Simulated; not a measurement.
# Nb4C5FK, a composed functional: a self-consistent calculation at fixed positions

Program: an electronic-structure code (development build), plane waves with its own PAW datasets. The cell is a known structure type with other elements put in, at an estimated volume. It was generated, and needn't be a real material.

## Input

Lengths are in Å, energies in eV and positions fractional. Keys for the starting density, mixing and convergence are left out.

```yaml
crystal:
  lattice:
    - [4.12663, 0.0, 0.0]
    - [0.0, 4.12663, 0.0]
    - [0.0, 0.0, 8.319802]
  atoms:
    - { symbol: Nb, position: [0.5, 0.0, 0.0] }
    - { symbol: Nb, position: [0.0, 0.5, 0.0] }
    - { symbol: C, position: [0.0, 0.0, 0.0] }
    - { symbol: Nb, position: [0.5, 0.5, 0.2396] }
    - { symbol: Nb, position: [0.5, 0.5, 0.7604] }
    - { symbol: F, position: [0.5, 0.5, 0.5] }
    - { symbol: C, position: [0.0, 0.5, 0.252] }
    - { symbol: C, position: [0.5, 0.0, 0.252] }
    - { symbol: C, position: [0.0, 0.5, 0.748] }
    - { symbol: C, position: [0.5, 0.0, 0.748] }
    - { symbol: K, position: [0.0, 0.0, 0.5] }
kpoints:
  mp_grid: { grid: [4, 4, 2], shift: [0.0, 0.0, 0.0] }
magnetization:
  spin_polarized: false
scf:
  occupations: { method: fermi_dirac, width: 0.0636 }
  lower_state_search: "off"
hamiltonian:
  pseudopotentials: { kind: paw }
  xc: { exchange: rpw86, correlation: pbe }
total_charge: -2
basis:
  ecutwfc: 420
```

## Result

- Free energy: -21977.1956 eV per cell, -1997.9269 eV per atom (its zero depends on the PAW datasets)
- Energy extrapolated to zero smearing: -21977.1307 eV per cell
- Valence electrons: 90
- k-points at the start of the run: 12
- Spin: not polarised

Electrons near each atom are the smooth valence density's integral over a sphere (radii in Å: Nb 1.40, C 1.06, F 0.96, K 1.40). The spheres may overlap, only waves up to 11 Å⁻¹ are summed, and the values aren't ionic charges.

| Atom | Electrons |
|---|---|
| Nb 1 | 12.31 |
| Nb 2 | 12.31 |
| C 3 | 4.16 |
| Nb 4 | 12.20 |
| Nb 5 | 12.20 |
| F 6 | 6.78 |
| C 7 | 3.94 |
| C 8 | 3.94 |
| C 9 | 3.94 |
| C 10 | 3.94 |
| K 11 | 8.00 |

Long-wave Fourier components of the smooth valence density, as its integral over the cell times exp(-iG·r), in electrons:

| h k l | d, Å | Re | Im |
|---|---|---|---|
| 0 0 1 | 8.320 | 13.9 | 0.00 |
| 0 0 2 | 4.160 | 3.44 | 0.00 |
| 0 1 0 | 4.127 | -14.6 | 0.00 |
| 1 0 0 | 4.127 | -14.6 | 0.00 |
| 0 1 1 | 3.697 | 1.71 | 0.00 |
| 0 1 -1 | 3.697 | 1.71 | 0.00 |
| 1 0 1 | 3.697 | 1.71 | 0.00 |
| 1 0 -1 | 3.697 | 1.71 | 0.00 |
| 0 1 2 | 2.930 | 15.1 | 0.00 |
| 0 1 -2 | 2.930 | 15.1 | 0.00 |
| 1 0 2 | 2.930 | 15.1 | 0.00 |
| 1 0 -2 | 2.930 | 15.1 | 0.00 |
| 1 1 0 | 2.918 | 3.12 | 0.00 |
| 1 -1 0 | 2.918 | 3.12 | 0.00 |

This state isn't known to be the ground state.
